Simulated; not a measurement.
# Ba2Ga2H2Sn2CrNi2Hf, PBE: a self-consistent calculation at fixed positions

Program: an electronic-structure code (development build), plane waves with its own PAW datasets. The cell is a stack of two films. It was generated, and needn't be a real material.

## Input

Lengths are in Å, energies in eV and positions fractional. Keys for the starting density, mixing and convergence are left out.

```yaml
crystal:
  lattice:
    - [4.484137, -0.001897, -0.03982]
    - [-2.240426, -3.757282, 0.073213]
    - [-0.137432, -0.212426, 15.83274]
  atoms:
    - { symbol: Ba, position: [0.042228, 0.521655, 0.301159] }
    - { symbol: Ba, position: [0.987993, 0.474309, 0.690218] }
    - { symbol: Ga, position: [0.33626, 0.139791, 0.128048] }
    - { symbol: Ga, position: [0.331583, 0.129624, 0.519577] }
    - { symbol: H, position: [0.329871, 0.132873, 0.253549] }
    - { symbol: H, position: [0.34022, 0.155779, 0.637851] }
    - { symbol: Sn, position: [0.662375, 0.821467, 0.079814] }
    - { symbol: Sn, position: [0.673009, 0.813964, 0.471134] }
    - { symbol: Cr, position: [0.073821, 0.251234, 0.925433] }
    - { symbol: Ni, position: [0.705983, 0.577249, 0.976964] }
    - { symbol: Ni, position: [0.365801, 0.88742, 0.877395] }
    - { symbol: Hf, position: [0.688268, 0.548411, 0.818036] }
kpoints:
  mp_grid: { grid: [5, 5, 2], shift: [0.0, 0.0, 0.5] }
magnetization:
  spin_polarized: false
scf:
  occupations: { method: fermi_dirac }
  lower_state_search: "off"
hamiltonian:
  pseudopotentials: { kind: paw }
  xc: pbe
basis:
  ecutwfc: 420
```

## Result

- Free energy: -62320.3647 eV per cell, -5193.3637 eV per atom (its zero depends on the PAW datasets)
- Energy extrapolated to zero smearing: -62320.1661 eV per cell
- Valence electrons: 152
- k-points at the start of the run: 25
- Spin: not polarised

Electrons near each atom are the smooth valence density's integral over a sphere (radii in Å: Ba 1.40, Ga 1.40, H 0.66, Sn 1.40, Cr 1.40, Ni 1.38, Hf 1.40). The spheres may overlap, only waves up to 11 Å⁻¹ are summed, and the values aren't ionic charges.

| Atom | Electrons |
|---|---|
| Ba 1 | 7.35 |
| Ba 2 | 7.52 |
| Ga 3 | 12.04 |
| Ga 4 | 12.06 |
| H 5 | 0.64 |
| H 6 | 0.63 |
| Sn 7 | 12.72 |
| Sn 8 | 12.37 |
| Cr 9 | 13.11 |
| Ni 10 | 18.07 |
| Ni 11 | 17.57 |
| Hf 12 | 24.13 |

Long-wave Fourier components of the smooth valence density, as its integral over the cell times exp(-iG·r), in electrons:

| h k l | d, Å | Re | Im |
|---|---|---|---|
| 0 0 1 | 15.826 | 40.8 | 27.4 |
| 0 0 2 | 7.913 | 25.3 | 28.1 |
| 0 0 3 | 5.275 | -31.5 | 5.88 |
| 0 0 4 | 3.957 | -4.72 | -6.57 |
| 1 0 0 | 3.852 | -23.2 | 13.9 |
| 1 -1 0 | 3.848 | 21.7 | -22.7 |
| 1 -1 -1 | 3.765 | -2.17 | -6.14 |
| 0 1 0 | 3.757 | -7.82 | 13.0 |
| 1 0 -1 | 3.744 | 2.82 | 15.2 |
| 1 0 1 | 3.742 | -17.5 | 8.37 |
| 1 -1 1 | 3.715 | 21.8 | -7.98 |
| 0 1 1 | 3.679 | -18.3 | -9.53 |
| 0 1 -1 | 3.633 | -6.30 | 25.6 |
| 1 -1 -2 | 3.501 | 20.9 | 11.9 |

This state isn't known to be the ground state.
